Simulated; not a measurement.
# B4Er2Co4, a composed functional +U: a self-consistent calculation at fixed positions

Program: an electronic-structure code (development build), plane waves with its own PAW datasets. The cell is a slab in vacuum. It was generated, and needn't be a real material.

## Input

Lengths are in Å, energies in eV and positions fractional. Keys for the starting density, mixing and convergence are left out.

```yaml
crystal:
  lattice:
    - [3.479736, 0.0, 0.0]
    - [-0.146511, 3.486848, 0.0]
    - [0.0, 0.0, 25.49896723]
  atoms:
    - { symbol: B, position: [0.781235, 0.833288, 0.47623607] }
    - { symbol: B, position: [0.400446, 0.358584, 0.66665317] }
    - { symbol: B, position: [0.811141, 0.836707, 0.38574707] }
    - { symbol: B, position: [0.387178, 0.33169, 0.58238798] }
    - { symbol: Er, position: [0.335693, 0.386422, 0.43555627], spin: 3.0 }
    - { symbol: Er, position: [0.919036, 0.883141, 0.61906207], spin: -3.0 }
    - { symbol: Co, position: [0.7368, 0.248472, 0.34958454], spin: 3.0 }
    - { symbol: Co, position: [0.376727, 0.855745, 0.51970876], spin: -3.0 }
    - { symbol: Co, position: [0.307137, 0.72986, 0.33334684], spin: 3.0 }
    - { symbol: Co, position: [0.868736, 0.417174, 0.53431532], spin: -3.0 }
kpoints:
  mp_grid: { grid: [5, 5, 1], shift: [0.0, 0.5, 0.0] }
magnetization:
  spin_polarized: true
scf:
  occupations: { method: fermi_dirac }
hamiltonian:
  pseudopotentials: { kind: paw }
  xc:
    exchange: { pbe: { weight: 1.0, kappa: 0.818, mu: 0.1609 } }
    correlation: lyp
  hubbard:
    projectors: all-electron-ortho-atomic
    sites:
      - { species: Co, l: d, u: 6.19, j: 0.51 }
      - { species: Er, l: f, u: 7.45, j: 0.84 }
efield:
  axis: 3
  dipole_correction: true
basis:
  ecutwfc: 420
```

## Result

- Free energy: -45016.3071 eV per cell, -4501.6307 eV per atom (its zero depends on the PAW datasets)
- Energy extrapolated to zero smearing: -45016.2187 eV per cell
- Valence electrons: 124
- k-points at the start of the run: 13
- Spin: collinear
- Total spin moment of the cell: about -0.1 μB

Electrons near each atom are the smooth valence density's integral over a sphere (radii in Å: B 1.15, Er 1.40, Co 1.39). The spheres may overlap, only waves up to 11 Å⁻¹ are summed, and the values aren't ionic charges. The spin moments are the program's own, from other spheres that don't overlap.

| Atom | Electrons | Spin moment, μB |
|---|---|---|
| B 1 | 3.10 | 0.08 |
| B 2 | 2.27 | -0.03 |
| B 3 | 3.17 | -0.10 |
| B 4 | 2.86 | 0.03 |
| Er 5 | 20.13 | 2.99 |
| Er 6 | 20.04 | -3.01 |
| Co 7 | 17.11 | 1.49 |
| Co 8 | 17.26 | -1.55 |
| Co 9 | 16.55 | 1.82 |
| Co 10 | 17.11 | -1.74 |

Long-wave Fourier components of the smooth valence density, as its integral over the cell times exp(-iG·r), in electrons:

| h k l | d, Å | Re | Im |
|---|---|---|---|
| 0 0 1 | 25.499 | -96.9 | -14.7 |
| 0 0 2 | 12.749 | 37.2 | 12.1 |
| 0 0 3 | 8.500 | 10.9 | 6.81 |
| 0 0 4 | 6.375 | -19.5 | -23.7 |
| 0 0 5 | 5.100 | -2.53 | 22.0 |
| 0 0 6 | 4.250 | 24.2 | -4.19 |
| 0 0 7 | 3.643 | -23.1 | -10.3 |
| 0 1 0 | 3.487 | -5.30 | 4.18 |
| 1 0 0 | 3.477 | -2.37 | -3.29 |
| 0 1 1 | 3.455 | -1.35 | 8.80 |
| 0 1 -1 | 3.455 | 13.5 | -12.1 |
| 1 0 1 | 3.445 | -6.72 | 19.4 |
| 1 0 -1 | 3.445 | 10.8 | -12.5 |
| 0 1 2 | 3.363 | 6.50 | -18.8 |

This state isn't known to be the ground state. An open f shell has many self-consistent states, and a run often ends in a higher one.
